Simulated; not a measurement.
# As2, PBE: a self-consistent calculation at fixed positions

Program: an electronic-structure code (development build), plane waves with its own PAW datasets. The cell is a known structure type with other elements put in, then strained and with its atoms displaced. It was generated, and needn't be a real material.

## Input

Lengths are in Å, energies in eV and positions fractional. Keys for the starting density, mixing and convergence are left out.

```yaml
crystal:
  lattice:
    - [6.46025, 0.016304, 0.004102]
    - [0.016304, 6.371674, 0.084317]
    - [0.002972, 0.061088, 4.574623]
  atoms:
    - { symbol: As, position: [0.72998, 0.222766, 0.992801] }
    - { symbol: As, position: [0.212052, 0.745126, 0.942264] }
kpoints:
  mp_grid: { grid: [3, 3, 4], shift: [0.0, 0.5, 0.0] }
magnetization:
  spin_polarized: false
scf:
  occupations: { method: fermi_dirac }
  lower_state_search: "off"
hamiltonian:
  pseudopotentials: { kind: paw }
  xc: pbe
basis:
  ecutwfc: 420
```

## Result

- Free energy: -9705.1536 eV per cell, -4852.5768 eV per atom (its zero depends on the PAW datasets)
- Energy extrapolated to zero smearing: -9705.0046 eV per cell
- Valence electrons: 30
- k-points at the start of the run: 19
- Spin: not polarised

Electrons near each atom are the smooth valence density's integral over a sphere (radii in Å: As 1.40). The spheres may overlap, only waves up to 11 Å⁻¹ are summed, and the values aren't ionic charges.

| Atom | Electrons |
|---|---|
| As 1 | 13.34 |
| As 2 | 13.34 |

Long-wave Fourier components of the smooth valence density, as its integral over the cell times exp(-iG·r), in electrons:

| h k l | d, Å | Re | Im |
|---|---|---|---|
| 1 0 0 | 6.460 | 1.51 | 0.28 |
| 0 1 0 | 6.370 | 1.90 | 0.19 |
| 0 0 1 | 4.573 | 23.5 | 4.87 |
| 1 1 0 | 4.547 | 23.3 | 6.78 |
| 1 -1 0 | 4.524 | -24.0 | -1.95 |
| 0 1 1 | 3.763 | -1.87 | -0.59 |
| 1 0 1 | 3.735 | 4.43 | 1.80 |
| 1 0 -1 | 3.731 | -2.27 | 0.05 |
| 0 1 -1 | 3.669 | 5.02 | -0.52 |
| 1 1 1 | 3.257 | 18.2 | 9.63 |
| 1 -1 -1 | 3.246 | -20.6 | 2.54 |
| 2 0 0 | 3.230 | -19.2 | -7.33 |
| 1 1 -1 | 3.193 | 20.2 | 1.60 |
| 1 -1 1 | 3.188 | -18.9 | -5.55 |

This state isn't known to be the ground state.
